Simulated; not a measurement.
# NiRu, a composed functional: a self-consistent calculation at fixed positions

Program: an electronic-structure code (development build), plane waves with its own PAW datasets. The cell is a known structure type with other elements put in, then strained and with its atoms displaced. It was generated, and needn't be a real material.

## Input

Lengths are in Å, energies in eV and positions fractional. Keys for the starting density, mixing and convergence are left out.

```yaml
crystal:
  lattice:
    - [2.571817, -0.01566, 0.025346]
    - [-0.01566, 2.62657, -0.015477]
    - [0.033892, -0.020695, 3.444664]
  atoms:
    - { symbol: Ni, position: [0.477086, 0.482675, 0.498458] }
    - { symbol: Ru, position: [0.006977, 0.003082, 0.997141] }
kpoints:
  mp_grid: { grid: [7, 7, 5], shift: [0.5, 0.5, 0.0] }
magnetization:
  spin_polarized: false
scf:
  occupations: { method: fermi_dirac, width: 0.0904 }
  lower_state_search: "off"
hamiltonian:
  pseudopotentials: { kind: paw }
  xc: { exchange: { pbe: 0.52, slater: 0.48 }, correlation: lyp }
basis:
  ecutwfc: 420
```

## Result

- Free energy: -11587.8865 eV per cell, -5793.9432 eV per atom (its zero depends on the PAW datasets)
- Energy extrapolated to zero smearing: -11587.8544 eV per cell
- Valence electrons: 34
- k-points at the start of the run: 123
- Spin: not polarised

Electrons near each atom are the smooth valence density's integral over a sphere (radii in Å: Ni 1.38, Ru 1.40). The spheres may overlap, only waves up to 11 Å⁻¹ are summed, and the values aren't ionic charges.

| Atom | Electrons |
|---|---|
| Ni 1 | 18.29 |
| Ru 2 | 15.57 |

Long-wave Fourier components of the smooth valence density, as its integral over the cell times exp(-iG·r), in electrons:

| h k l | d, Å | Re | Im |
|---|---|---|---|
| 0 0 1 | 3.444 | -3.68 | 0.05 |
| 0 1 0 | 2.626 | -4.20 | -1.55 |
| 1 0 0 | 2.571 | -4.19 | -2.16 |
| 0 1 -1 | 2.100 | 17.0 | 0.85 |
| 1 0 1 | 2.080 | 16.8 | 1.49 |
| 0 1 1 | 2.077 | 16.8 | 1.27 |
| 1 0 -1 | 2.041 | 16.4 | 1.06 |
| 1 -1 0 | 1.848 | 14.7 | 0.22 |
| 1 1 0 | 1.827 | 14.2 | 2.10 |
| 0 0 2 | 1.722 | 13.4 | 0.33 |
| 1 -1 1 | 1.644 | -4.74 | -0.41 |
| 1 1 1 | 1.617 | -4.46 | -2.37 |
| 1 -1 -1 | 1.614 | -4.74 | -0.37 |
| 1 1 -1 | 1.610 | -4.51 | -2.33 |

This state isn't known to be the ground state.
